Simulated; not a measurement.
# As2Li2O6, r2SCAN: a self-consistent calculation at fixed positions

Program: an electronic-structure code (development build), plane waves with its own PAW datasets. The cell is a known structure type with other elements put in, at an estimated volume, with no exact symmetry. It was generated, and needn't be a real material.

## Input

Lengths are in Å, energies in eV and positions fractional. Keys for the starting density, mixing and convergence are left out.

```yaml
crystal:
  lattice:
    - [2.34380778, 4.04489652, -0.01736079]
    - [-2.32083208, 4.03163133, -0.00964886]
    - [-0.01525582, -2.70753915, 4.60366531]
  atoms:
    - { symbol: As, position: [0.323872, 0.341542, 0.004771] }
    - { symbol: As, position: [0.674592, 0.650665, 0.983327] }
    - { symbol: Li, position: [0.122029, 0.13149, 0.407895] }
    - { symbol: Li, position: [0.878387, 0.852733, 0.573127] }
    - { symbol: O, position: [0.277836, 0.561666, 0.788853] }
    - { symbol: O, position: [0.920677, 0.296777, 0.766711] }
    - { symbol: O, position: [0.530858, 0.947908, 0.766009] }
    - { symbol: O, position: [0.721172, 0.420432, 0.217216] }
    - { symbol: O, position: [0.080519, 0.69319, 0.210737] }
    - { symbol: O, position: [0.444644, 0.070366, 0.210117] }
kpoints:
  mp_grid: { grid: [5, 5, 4], shift: [0.5, 0.5, 0.0] }
magnetization:
  spin_polarized: false
scf:
  occupations: { method: methfessel_paxton, width: 0.0344 }
  lower_state_search: "off"
hamiltonian:
  pseudopotentials: { kind: paw }
  xc: r2scan
basis:
  ecutwfc: 500
```

## Result

- Free energy: -13551.4937 eV per cell, -1355.1494 eV per atom (its zero depends on the PAW datasets)
- Energy extrapolated to zero smearing: -13551.4937 eV per cell
- Valence electrons: 72
- k-points at the start of the run: 51
- Spin: not polarised

Electrons near each atom are the smooth valence density's integral over a sphere (radii in Å: As 1.40, Li 1.40, O 0.95). The spheres may overlap, only waves up to 11 Å⁻¹ are summed, and the values aren't ionic charges.

| Atom | Electrons |
|---|---|
| As 1 | 17.48 |
| As 2 | 16.55 |
| Li 3 | 3.84 |
| Li 4 | 3.59 |
| O 5 | 5.94 |
| O 6 | 5.97 |
| O 7 | 5.88 |
| O 8 | 5.88 |
| O 9 | 6.00 |
| O 10 | 5.91 |

Long-wave Fourier components of the smooth valence density, as the integral over the cell of the density times exp(-iG·r), in electrons:

| h k l | d, Å | Re | Im |
|---|---|---|---|
| 0 0 1 | 4.595 | 26.1 | 0.90 |
| 1 1 -1 | 3.882 | -12.7 | 1.40 |
| 1 0 0 | 3.879 | -9.73 | -0.84 |
| 0 1 0 | 3.867 | -12.9 | -1.36 |
| 1 0 -1 | 3.501 | -12.1 | -0.33 |
| 0 1 -1 | 3.479 | -13.8 | -0.01 |
| 1 1 0 | 3.474 | -12.8 | -0.13 |
| 1 1 -2 | 2.630 | -12.0 | 0.08 |
| 0 1 1 | 2.618 | -13.9 | -0.53 |
| 1 0 1 | 2.616 | -11.0 | -1.43 |
| 2 1 -1 | 2.337 | 10.8 | -0.19 |
| 1 -1 0 | 2.332 | 6.28 | -0.99 |
| 1 2 -1 | 2.326 | 9.97 | 0.25 |
| 0 0 2 | 2.297 | -2.22 | -0.32 |

This state isn't known to be the ground state.
